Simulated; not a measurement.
# RhHo, PBE with spin-orbit coupling: a self-consistent calculation at fixed positions

Program: an electronic-structure code (development build), plane waves with its own PAW datasets. The cell matches entry 2310894 of the Crystallography Open Database, at 1.000 times its volume per atom.

## Input

Lengths are in Å, energies in eV and positions fractional. Keys for the starting density, mixing and convergence are left out.

```yaml
crystal:
  lattice:
    - [3.38804667, 0.0, 0.0]
    - [0.0, 3.38804667, 0.0]
    - [0.0, 0.0, 3.38804667]
  atoms:
    - { symbol: Rh, position: [0.5, 0.5, 0.5], spin: 1, spin_axis: [0.0, 0.0, 1.0] }
    - { symbol: Ho, position: [0.0, 0.0, 0.0], spin: 4, spin_axis: [0.0, 0.0, 1.0] }
kpoints:
  mp_grid: { grid: [5, 5, 5], shift: [0.5, 0.5, 0.5] }
magnetization:
  noncollinear: true
  spin_orbit: true
scf:
  occupations: { method: gaussian, width: 0.0175 }
hamiltonian:
  pseudopotentials: { kind: paw_fr }
  xc: pbe
basis:
  ecutwfc: 420
```

## Result

- Free energy: -17738.3310 eV per cell, -8869.1655 eV per atom (its zero depends on the PAW datasets)
- Energy extrapolated to zero smearing: -17738.3303 eV per cell
- Valence electrons: 38
- k-points at the start of the run: 18
- Spin: spinor wavefunctions
- Total spin moment of the cell: about (0.0, 0.0, -3.5) μB

Electrons near each atom are the smooth valence density's integral over a sphere (radii in Å: Rh 1.40, Ho 1.40). The spheres may overlap, only waves up to 11 Å⁻¹ are summed, and the values aren't ionic charges. The spin moments are the program's own, under a smooth weight round each atom that overlaps its neighbours', so an atom can show some of a neighbour's spin and they needn't add up to the total.

| Atom | Electrons | Spin moment (x, y, z), μB |
|---|---|---|
| Rh 1 | 16.24 | 0.00, 0.00, 0.11 |
| Ho 2 | 19.03 | 0.00, 0.00, -3.41 |

Long-wave Fourier components of the smooth valence density, as its integral over the cell times exp(-iG·r), in electrons:

| h k l | d, Å | Re | Im |
|---|---|---|---|
| 0 0 1 | 3.388 | 2.78 | 0.00 |
| 0 1 0 | 3.388 | 2.78 | 0.00 |
| 1 0 0 | 3.388 | 2.78 | 0.00 |
| 0 1 1 | 2.396 | 19.8 | 0.00 |
| 0 1 -1 | 2.396 | 19.8 | 0.00 |
| 1 0 1 | 2.396 | 19.8 | 0.00 |
| 1 0 -1 | 2.396 | 19.8 | 0.00 |
| 1 1 0 | 2.396 | 19.8 | 0.00 |
| 1 -1 0 | 2.396 | 19.8 | 0.00 |
| 1 1 1 | 1.956 | 2.71 | 0.00 |
| 1 1 -1 | 1.956 | 2.71 | 0.00 |
| 1 -1 1 | 1.956 | 2.71 | 0.00 |
| 1 -1 -1 | 1.956 | 2.71 | 0.00 |
| 0 0 2 | 1.694 | 12.3 | 0.00 |

A later search on this cell and these settings reached a state 39 meV per atom lower, so the state above isn't the ground state. An open f shell has many self-consistent states, and a run often ends in a higher one.
